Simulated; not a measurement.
# Cs4Er4Cd4Te12, a composed functional: a self-consistent calculation at fixed positions

Program: an electronic-structure code (development build), plane waves with its own PAW datasets. The cell is a slab in vacuum. It was generated, and needn't be a real material.

## Input

Lengths are in Å, energies in eV and positions fractional. Keys for the starting density, mixing and convergence are left out.

```yaml
crystal:
  lattice:
    - [15.18661, 0.0, 0.0]
    - [0.664757, -4.446996, 0.0]
    - [0.0, 0.0, 29.95964459]
  atoms:
    - { symbol: Cs, position: [0.269774, 0.258214, 0.28371498] }
    - { symbol: Cs, position: [0.599356, 0.632548, 0.51856905] }
    - { symbol: Cs, position: [0.952243, 0.920852, 0.39578507] }
    - { symbol: Cs, position: [0.286377, 0.264014, 0.63703832] }
    - { symbol: Er, position: [0.610905, 0.089956, 0.34504636] }
    - { symbol: Er, position: [0.929609, 0.44895, 0.5857636] }
    - { symbol: Er, position: [0.25991, 0.222756, 0.46279535] }
    - { symbol: Er, position: [0.606157, 0.581836, 0.68359265] }
    - { symbol: Cd, position: [0.796081, 0.52635, 0.29801487] }
    - { symbol: Cd, position: [0.134299, 0.848022, 0.53482099] }
    - { symbol: Cd, position: [0.414596, 0.704226, 0.37979518] }
    - { symbol: Cd, position: [0.74061, 0.980721, 0.60805177] }
    - { symbol: Te, position: [0.066687, 0.39017, 0.49396657] }
    - { symbol: Te, position: [0.395231, 0.693246, 0.71628502] }
    - { symbol: Te, position: [0.475212, 0.094165, 0.43182522] }
    - { symbol: Te, position: [0.820549, 0.450403, 0.668803] }
    - { symbol: Te, position: [0.713871, 0.546864, 0.38891014] }
    - { symbol: Te, position: [0.052209, 0.870088, 0.61420292] }
    - { symbol: Te, position: [0.212236, 0.845057, 0.39178077] }
    - { symbol: Te, position: [0.545291, 0.132614, 0.62894423] }
    - { symbol: Te, position: [0.494392, 0.600521, 0.29769046] }
    - { symbol: Te, position: [0.81538, 0.01172, 0.53070948] }
    - { symbol: Te, position: [0.993785, 0.399937, 0.2874152] }
    - { symbol: Te, position: [0.3309, 0.717635, 0.52065493] }
kpoints:
  mp_grid: { grid: [2, 4, 1], shift: [0.5, 0.5, 0.0] }
magnetization:
  spin_polarized: false
scf:
  occupations: { method: gaussian, width: 0.0975 }
  lower_state_search: "off"
hamiltonian:
  pseudopotentials: { kind: paw }
  xc:
    exchange: { pbe: { weight: 1.0, kappa: 1.174, mu: 0.2007 } }
    correlation: pbe
efield:
  axis: 3
  dipole_correction: true
  amplitude: 0.239
basis:
  ecutwfc: 420
```

## Result

- Free energy: -187510.1052 eV per cell, -7812.9210 eV per atom (its zero depends on the PAW datasets)
- Energy extrapolated to zero smearing: -187509.7304 eV per cell
- Valence electrons: 396
- k-points at the start of the run: 4
- Spin: not polarised

Electrons near each atom are the smooth valence density's integral over a sphere (radii in Å: Cs 1.40, Er 1.40, Cd 1.40, Te 1.40). The spheres may overlap, only waves up to 11 Å⁻¹ are summed, and the values aren't ionic charges.

| Atom | Electrons |
|---|---|
| Cs 1 | 6.68 |
| Cs 2 | 6.70 |
| Cs 3 | 6.69 |
| Cs 4 | 6.70 |
| Er 5 | 19.91 |
| Er 6 | 19.91 |
| Er 7 | 19.95 |
| Er 8 | 19.93 |
| Cd 9 | 18.56 |
| Cd 10 | 18.81 |
| Cd 11 | 18.74 |
| Cd 12 | 18.72 |
| Te 13 | 14.20 |
| Te 14 | 13.97 |
| Te 15 | 14.17 |
| Te 16 | 14.09 |
| Te 17 | 14.13 |
| Te 18 | 14.20 |
| Te 19 | 14.13 |
| Te 20 | 14.18 |
| Te 21 | 14.16 |
| Te 22 | 14.17 |
| Te 23 | 13.98 |
| Te 24 | 14.15 |

Long-wave Fourier components of the smooth valence density, as its integral over the cell times exp(-iG·r), in electrons:

| h k l | d, Å | Re | Im |
|---|---|---|---|
| 0 0 1 | 29.960 | -269 | -15.8 |
| 1 0 0 | 15.020 | -24.5 | 15.1 |
| 0 0 2 | 14.980 | 28.9 | -1.70 |
| 1 0 1 | 13.427 | -12.1 | 14.0 |
| 1 0 -1 | 13.427 | 15.9 | -4.04 |
| 1 0 2 | 10.606 | 71.5 | -87.1 |
| 1 0 -2 | 10.606 | 6.93 | -6.96 |
| 0 0 3 | 9.986 | 87.0 | 30.1 |
| 1 0 3 | 8.316 | -95.0 | 137 |
| 1 0 -3 | 8.316 | -9.27 | 4.64 |
| 2 0 0 | 7.510 | -3.66 | 1.47 |
| 0 0 4 | 7.490 | -37.9 | -28.0 |
| 2 0 1 | 7.285 | 14.1 | 5.33 |
| 2 0 -1 | 7.285 | 9.73 | 7.20 |

This state isn't known to be the ground state.
